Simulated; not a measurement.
# CsFe2Sb2, PBE: a self-consistent calculation at fixed positions

Program: an electronic-structure code (development build), plane waves with its own PAW datasets. The cell is strained, with displaced atoms. It was generated, and needn't be a real material.

## Input

Lengths are in Å, energies in eV and positions fractional. Keys for the starting density, mixing and convergence are left out.

```yaml
crystal:
  lattice:
    - [-0.014876, 4.075327, -0.018872]
    - [4.04948, -0.014876, -0.025533]
    - [2.063804, 2.064595, -7.377443]
  atoms:
    - { symbol: Cs, position: [0.019742, 0.974884, 0.984295] }
    - { symbol: Fe, position: [0.777872, 0.258291, 0.518946] }
    - { symbol: Fe, position: [0.240737, 0.761608, 0.492496] }
    - { symbol: Sb, position: [0.356101, 0.332789, 0.275136] }
    - { symbol: Sb, position: [0.676446, 0.673495, 0.735602] }
kpoints:
  mp_grid: { grid: [5, 5, 3], shift: [0.0, 0.5, 0.5] }
magnetization:
  spin_polarized: false
scf:
  occupations: { method: fermi_dirac }
  lower_state_search: "off"
hamiltonian:
  pseudopotentials: { kind: paw }
  xc: pbe
basis:
  ecutwfc: 420
```

## Result

- Free energy: -27599.0455 eV per cell, -5519.8091 eV per atom (its zero depends on the PAW datasets)
- Energy extrapolated to zero smearing: -27598.9182 eV per cell
- Valence electrons: 71
- k-points at the start of the run: 38
- Spin: not polarised

Electrons near each atom are the smooth valence density's integral over a sphere (radii in Å: Cs 1.40, Fe 1.40, Sb 1.40). The spheres may overlap, only waves up to 11 Å⁻¹ are summed, and the values aren't ionic charges.

| Atom | Electrons |
|---|---|
| Cs 1 | 6.77 |
| Fe 2 | 15.56 |
| Fe 3 | 15.58 |
| Sb 4 | 13.23 |
| Sb 5 | 13.29 |

Long-wave Fourier components of the smooth valence density, as its integral over the cell times exp(-iG·r), in electrons:

| h k l | d, Å | Re | Im |
|---|---|---|---|
| 0 0 1 | 7.355 | -26.1 | 1.91 |
| 1 0 1 | 3.937 | -17.1 | 2.62 |
| 1 0 0 | 3.918 | -3.87 | 0.44 |
| 0 1 1 | 3.917 | -11.1 | 1.90 |
| 0 1 0 | 3.891 | -5.49 | 0.91 |
| 0 0 2 | 3.677 | 8.96 | 0.37 |
| 1 0 2 | 3.148 | 22.9 | -2.90 |
| 0 1 2 | 3.142 | 11.9 | 0.52 |
| 1 0 -1 | 3.120 | 18.8 | -1.81 |
| 0 1 -1 | 3.103 | 17.8 | 0.49 |
| 1 -1 0 | 2.883 | -2.36 | -2.27 |
| 1 1 1 | 2.862 | -3.16 | 1.30 |
| 1 -1 -1 | 2.686 | 22.5 | 0.06 |
| 1 -1 1 | 2.682 | 20.1 | -0.74 |

This state isn't known to be the ground state.
